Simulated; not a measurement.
# PbAgHo, r2SCAN +U: a self-consistent calculation at fixed positions

Program: an electronic-structure code (development build), plane waves with its own PAW datasets. The cell is a known structure type with other elements put in, then strained and with its atoms displaced. It was generated, and needn't be a real material.

## Input

Lengths are in Å, energies in eV and positions fractional. Keys for the starting density, mixing and convergence are left out.

```yaml
crystal:
  lattice:
    - [0.092089, 3.31962, 3.408607]
    - [3.426944, 0.059347, 3.441348]
    - [3.486633, 3.412051, -0.000342]
  symmetry: { detect: false, time_reversal: true }
  atoms:
    - { symbol: Pb, position: [0.007823, 0.016481, 0.996015] }
    - { symbol: Ag, position: [0.210547, 0.266013, 0.30677] }
    - { symbol: Ho, position: [0.530943, 0.476877, 0.477179] }
kpoints:
  mp_grid: { grid: [5, 5, 5], shift: [0.5, 0.0, 0.5] }
magnetization:
  spin_polarized: false
scf:
  occupations: { method: cold, width: 0.2874 }
hamiltonian:
  pseudopotentials: { kind: paw }
  xc: r2scan
  hubbard:
    projectors: all-electron-ortho-atomic
    sites: [{ species: Ag, l: d, u_eff: 7.89 }]
basis:
  ecutwfc: 500
```

## Result

- Free energy: -30852.6406 eV per cell, -10284.2135 eV per atom (its zero depends on the PAW datasets)
- Energy extrapolated to zero smearing: -30852.5676 eV per cell
- Valence electrons: 54
- k-points at the start of the run: 63
- Spin: not polarised

Electrons near each atom are the smooth valence density's integral over a sphere (radii in Å: Pb 1.40, Ag 1.40, Ho 1.40). The spheres may overlap, only waves up to 11 Å⁻¹ are summed, and the values aren't ionic charges.

| Atom | Electrons |
|---|---|
| Pb 1 | 12.19 |
| Ag 2 | 18.37 |
| Ho 3 | 18.90 |

Eigenvalues of the Hubbard occupation matrices (for one spin):

- Ag 2 4d: 0.98 0.98 0.98 0.99 0.99

Long-wave Fourier components of the smooth valence density, as its integral over the cell times exp(-iG·r), in electrons:

| h k l | d, Å | Re | Im |
|---|---|---|---|
| 0 0 1 | 3.974 | -11.3 | -16.0 |
| 1 1 1 | 3.972 | -3.11 | 11.9 |
| 0 1 0 | 3.879 | -7.59 | -18.0 |
| 1 0 0 | 3.830 | -2.28 | -11.7 |
| 1 1 0 | 3.425 | 9.40 | -4.06 |
| 0 1 1 | 3.408 | 10.1 | 9.59 |
| 1 0 1 | 3.333 | 9.20 | 0.53 |
| 1 1 2 | 2.439 | 25.9 | -3.55 |
| 1 2 1 | 2.428 | 26.8 | -1.79 |
| 1 0 -1 | 2.404 | 25.0 | 1.74 |
| 0 1 -1 | 2.401 | 27.1 | 1.94 |
| 2 1 1 | 2.377 | 27.0 | -1.70 |
| 1 -1 0 | 2.331 | 25.3 | 0.05 |
| 1 2 2 | 2.082 | -10.3 | -11.5 |

This state isn't known to be the ground state.
